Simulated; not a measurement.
# Er2Cs2Se6Zn2, r2SCAN: a self-consistent calculation at fixed positions

Program: an electronic-structure code (development build), plane waves with its own PAW datasets. The cell matches entry 4317674 of the Crystallography Open Database, at 0.988 times its volume per atom.

## Input

Lengths are in Å, energies in eV and positions fractional. Keys for the starting density, mixing and convergence are left out.

```yaml
crystal:
  lattice:
    - [4.099589, 0.0, 0.0]
    - [2.049795, -7.875322, 0.0]
    - [0.0, 0.0, -10.812535]
  atoms:
    - { symbol: Er, position: [0.0, 0.0, 0.0] }
    - { symbol: Er, position: [0.0, 0.0, 0.5] }
    - { symbol: Cs, position: [0.74114, 0.51772, 0.75] }
    - { symbol: Cs, position: [0.25886, 0.48228, 0.25] }
    - { symbol: Se, position: [0.38191, 0.23618, 0.94343] }
    - { symbol: Se, position: [0.61809, 0.76382, 0.44343] }
    - { symbol: Se, position: [0.61809, 0.76382, 0.05657] }
    - { symbol: Se, position: [0.38191, 0.23618, 0.55657] }
    - { symbol: Se, position: [0.05438, 0.89124, 0.75] }
    - { symbol: Se, position: [0.94562, 0.10876, 0.25] }
    - { symbol: Zn, position: [0.4595, 0.081, 0.75] }
    - { symbol: Zn, position: [0.5405, 0.919, 0.25] }
kpoints:
  mp_grid: { grid: [5, 3, 2], shift: [0.0, 0.0, 0.0] }
magnetization:
  spin_polarized: false
scf:
  occupations: { method: fermi_dirac }
  lower_state_search: standard
hamiltonian:
  pseudopotentials: { kind: paw }
  xc: r2scan
basis:
  ecutwfc: 500
```

## Result

- Free energy: -75103.8815 eV per cell, -6258.6568 eV per atom (its zero depends on the PAW datasets)
- Energy extrapolated to zero smearing: -75103.5074 eV per cell
- Valence electrons: 182
- k-points at the start of the run: 16
- Spin: not polarised

Electrons near each atom are the smooth valence density's integral over a sphere (radii in Å: Er 1.40, Cs 1.40, Se 1.40, Zn 1.40). The spheres may overlap, only waves up to 11 Å⁻¹ are summed, and the values aren't ionic charges.

| Atom | Electrons |
|---|---|
| Er 1 | 19.91 |
| Er 2 | 19.91 |
| Cs 3 | 6.66 |
| Cs 4 | 6.66 |
| Se 5 | 15.13 |
| Se 6 | 15.13 |
| Se 7 | 15.13 |
| Se 8 | 15.13 |
| Se 9 | 15.16 |
| Se 10 | 15.16 |
| Zn 11 | 11.36 |
| Zn 12 | 11.36 |

Long-wave Fourier components of the smooth valence density, as its integral over the cell times exp(-iG·r), in electrons:

| h k l | d, Å | Re | Im |
|---|---|---|---|
| 0 1 0 | 7.875 | 74.0 | 0.00 |
| 0 1 1 | 6.366 | 10.9 | 0.00 |
| 0 1 -1 | 6.366 | -10.9 | 0.00 |
| 0 0 2 | 5.406 | 19.0 | 0.00 |
| 0 1 2 | 4.457 | 11.1 | 0.00 |
| 0 1 -2 | 4.457 | 11.1 | 0.00 |
| 1 0 0 | 3.967 | 1.04 | 0.00 |
| 1 1 0 | 3.967 | 1.04 | 0.00 |
| 0 2 0 | 3.938 | 7.43 | 0.00 |
| 1 0 1 | 3.725 | 16.1 | 0.00 |
| 1 0 -1 | 3.725 | -16.1 | 0.00 |
| 1 1 1 | 3.725 | -16.1 | 0.00 |
| 1 1 -1 | 3.725 | 16.1 | 0.00 |
| 0 2 1 | 3.700 | -3.52 | 0.00 |

This state isn't known to be the ground state.
